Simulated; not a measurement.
# Sn2Zn2Sb2, a composed functional: a self-consistent calculation at fixed positions

Program: an electronic-structure code (development build), plane waves with its own PAW datasets. The cell is a known structure type with other elements put in, at an estimated volume. It was generated, and needn't be a real material.

## Input

Lengths are in Å, energies in eV and positions fractional. Keys for the starting density, mixing and convergence are left out.

```yaml
crystal:
  lattice:
    - [4.356832, 0.0, 0.0]
    - [-2.178416, 3.773132, 0.0]
    - [0.0, 0.0, 10.076374]
  atoms:
    - { symbol: Sn, position: [0.0, 0.0, 0.0] }
    - { symbol: Sn, position: [0.0, 0.0, 0.5] }
    - { symbol: Zn, position: [0.3333, 0.6667, 0.75] }
    - { symbol: Zn, position: [0.6666, 0.3333, 0.25] }
    - { symbol: Sb, position: [0.3333, 0.6667, 0.25] }
    - { symbol: Sb, position: [0.6666, 0.3333, 0.75] }
kpoints:
  mp_grid: { grid: [5, 5, 2], shift: [0.0, 0.0, 0.0] }
magnetization:
  spin_polarized: false
scf:
  occupations: { method: fermi_dirac, width: 0.0767 }
  lower_state_search: "off"
hamiltonian:
  pseudopotentials: { kind: paw }
  xc: { exchange: r2scan, correlation: pbesol }
basis:
  ecutwfc: 500
```

## Result

- Free energy: -31771.4086 eV per cell, -5295.2348 eV per atom (its zero depends on the PAW datasets)
- Energy extrapolated to zero smearing: -31771.3688 eV per cell
- Valence electrons: 82
- k-points at the start of the run: 18
- Spin: not polarised

Electrons near each atom are the smooth valence density's integral over a sphere (radii in Å: Sn 1.40, Zn 1.40, Sb 1.40). The spheres may overlap, only waves up to 11 Å⁻¹ are summed, and the values aren't ionic charges.

| Atom | Electrons |
|---|---|
| Sn 1 | 11.95 |
| Sn 2 | 11.95 |
| Zn 3 | 11.39 |
| Zn 4 | 11.39 |
| Sb 5 | 13.24 |
| Sb 6 | 13.24 |

Long-wave Fourier components of the smooth valence density, as its integral over the cell times exp(-iG·r), in electrons:

| h k l | d, Å | Re | Im |
|---|---|---|---|
| 0 0 2 | 5.038 | -22.7 | 0.00 |
| 0 1 0 | 3.773 | -0.77 | 0.00 |
| 1 0 0 | 3.773 | -0.78 | -0.01 |
| 1 -1 0 | 3.773 | -0.78 | -0.01 |
| 0 1 1 | 3.534 | 1.58 | 0.00 |
| 0 1 -1 | 3.534 | -1.58 | 0.00 |
| 1 0 1 | 3.534 | -1.58 | 0.00 |
| 1 0 -1 | 3.534 | 1.58 | 0.00 |
| 1 -1 1 | 3.534 | 1.58 | 0.00 |
| 1 -1 -1 | 3.534 | -1.58 | 0.00 |
| 0 1 2 | 3.020 | 33.6 | 0.00 |
| 0 1 -2 | 3.020 | 33.6 | 0.00 |
| 1 0 2 | 3.020 | 33.6 | 0.01 |
| 1 0 -2 | 3.020 | 33.6 | 0.01 |

This state isn't known to be the ground state.
